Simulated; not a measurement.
# LuBiO4Br, r2SCAN: a self-consistent calculation at fixed positions

Program: an electronic-structure code (development build), plane waves with its own PAW datasets. The cell is a crystal's, with a point defect. It was generated, and needn't be a real material.

## Input

Lengths are in Å, energies in eV and positions fractional. Keys for the starting density, mixing and convergence are left out.

```yaml
crystal:
  lattice:
    - [3.885932, 0.014002, 0.044968]
    - [0.014002, 3.743082, 0.003814]
    - [0.106776, 0.009056, 8.966451]
  atoms:
    - { symbol: Lu, position: [0.001731, 0.002041, 0.994346] }
    - { symbol: Bi, position: [0.507098, 0.503191, 0.280253] }
    - { symbol: O, position: [0.519043, 0.002002, 0.864785] }
    - { symbol: O, position: [0.997837, 0.503059, 0.861473] }
    - { symbol: O, position: [0.497697, 0.98918, 0.137426] }
    - { symbol: O, position: [0.008065, 0.497677, 0.153576] }
    - { symbol: Br, position: [0.995714, 0.008783, 0.497703] }
kpoints:
  mp_grid: { grid: [5, 5, 2], shift: [0.0, 0.5, 0.5] }
magnetization:
  spin_polarized: false
scf:
  occupations: { method: fermi_dirac, width: 0.0212 }
  lower_state_search: "off"
hamiltonian:
  pseudopotentials: { kind: paw }
  xc: r2scan
basis:
  ecutwfc: 500
```

## Result

- Free energy: -32220.1888 eV per cell, -4602.8841 eV per atom (its zero depends on the PAW datasets)
- Energy extrapolated to zero smearing: -32220.1837 eV per cell
- Valence electrons: 71
- k-points at the start of the run: 25
- Spin: not polarised

Electrons near each atom are the smooth valence density's integral over a sphere (radii in Å: Lu 1.40, Bi 1.40, O 0.95, Br 1.40). The spheres may overlap, only waves up to 11 Å⁻¹ are summed, and the values aren't ionic charges.

| Atom | Electrons |
|---|---|
| Lu 1 | 23.03 |
| Bi 2 | 12.64 |
| O 3 | 5.37 |
| O 4 | 5.40 |
| O 5 | 5.68 |
| O 6 | 5.69 |
| Br 7 | 5.95 |

Long-wave Fourier components of the smooth valence density, as its integral over the cell times exp(-iG·r), in electrons:

| h k l | d, Å | Re | Im |
|---|---|---|---|
| 0 0 1 | 8.965 | 29.4 | -12.9 |
| 0 0 2 | 4.482 | 10.9 | 5.68 |
| 1 0 0 | 3.885 | 14.0 | 0.66 |
| 0 1 0 | 3.743 | 13.6 | 0.02 |
| 1 0 1 | 3.596 | 16.1 | 9.19 |
| 1 0 -1 | 3.535 | 16.7 | -9.35 |
| 0 1 1 | 3.456 | 17.4 | 9.63 |
| 0 1 -1 | 3.452 | 16.7 | -9.37 |
| 0 0 3 | 2.988 | 2.98 | 9.29 |
| 1 0 2 | 2.970 | 25.0 | -1.75 |
| 1 0 -2 | 2.902 | 26.4 | 0.91 |
| 0 1 2 | 2.876 | 27.5 | -2.25 |
| 0 1 -2 | 2.870 | 27.1 | 1.19 |
| 1 1 0 | 2.705 | 8.85 | -0.53 |

This state isn't known to be the ground state.
